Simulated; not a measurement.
# Pr2As4Cu2, PBE: a self-consistent calculation at fixed positions

Program: an electronic-structure code (development build), plane waves with its own PAW datasets. The cell is a known structure type with other elements put in, at an estimated volume. It was generated, and needn't be a real material.

## Input

Lengths are in Å, energies in eV and positions fractional. Keys for the starting density, mixing and convergence are left out.

```yaml
crystal:
  lattice:
    - [3.949944, 0.0, 0.0]
    - [0.0, 3.949944, 0.0]
    - [0.0, 0.0, 10.02142]
  atoms:
    - { symbol: Pr, position: [0.25, 0.25, 0.23632] }
    - { symbol: Pr, position: [0.75, 0.75, 0.76368] }
    - { symbol: As, position: [0.75, 0.25, 0.0] }
    - { symbol: As, position: [0.25, 0.75, 0.0] }
    - { symbol: As, position: [0.75, 0.75, 0.33565] }
    - { symbol: As, position: [0.25, 0.25, 0.66435] }
    - { symbol: Cu, position: [0.75, 0.25, 0.5] }
    - { symbol: Cu, position: [0.25, 0.75, 0.5] }
kpoints:
  mp_grid: { grid: [5, 5, 2], shift: [0.5, 0.5, 0.5] }
magnetization:
  spin_polarized: false
scf:
  occupations: { method: gaussian, width: 0.0333 }
  lower_state_search: "off"
hamiltonian:
  pseudopotentials: { kind: paw }
  xc: pbe
basis:
  ecutwfc: 420
```

## Result

- Free energy: -46549.3227 eV per cell, -5818.6653 eV per atom (its zero depends on the PAW datasets)
- Energy extrapolated to zero smearing: -46549.3092 eV per cell
- Valence electrons: 124
- k-points at the start of the run: 6
- Spin: not polarised

Electrons near each atom are the smooth valence density's integral over a sphere (radii in Å: Pr 1.40, As 1.40, Cu 1.40). The spheres may overlap, only waves up to 11 Å⁻¹ are summed, and the values aren't ionic charges.

| Atom | Electrons |
|---|---|
| Pr 1 | 10.47 |
| Pr 2 | 10.47 |
| As 3 | 13.99 |
| As 4 | 13.99 |
| As 5 | 14.29 |
| As 6 | 14.29 |
| Cu 7 | 18.55 |
| Cu 8 | 18.55 |

Long-wave Fourier components of the smooth valence density, as its integral over the cell times exp(-iG·r), in electrons:

| h k l | d, Å | Re | Im |
|---|---|---|---|
| 0 0 1 | 10.021 | -20.9 | 0.00 |
| 0 0 2 | 5.011 | 29.2 | 0.00 |
| 0 1 1 | 3.675 | 5.21 | 0.00 |
| 0 1 -1 | 3.675 | -5.21 | 0.00 |
| 1 0 1 | 3.675 | 5.21 | 0.00 |
| 1 0 -1 | 3.675 | -5.21 | 0.00 |
| 0 0 3 | 3.341 | 9.16 | 0.00 |
| 0 1 2 | 3.102 | -20.1 | 0.00 |
| 0 1 -2 | 3.102 | 20.1 | 0.00 |
| 1 0 2 | 3.102 | -20.1 | 0.00 |
| 1 0 -2 | 3.102 | 20.1 | 0.00 |
| 1 1 0 | 2.793 | 18.3 | 0.00 |
| 1 -1 0 | 2.793 | -18.3 | 0.00 |
| 1 1 1 | 2.691 | -0.27 | 0.00 |

This state isn't known to be the ground state.
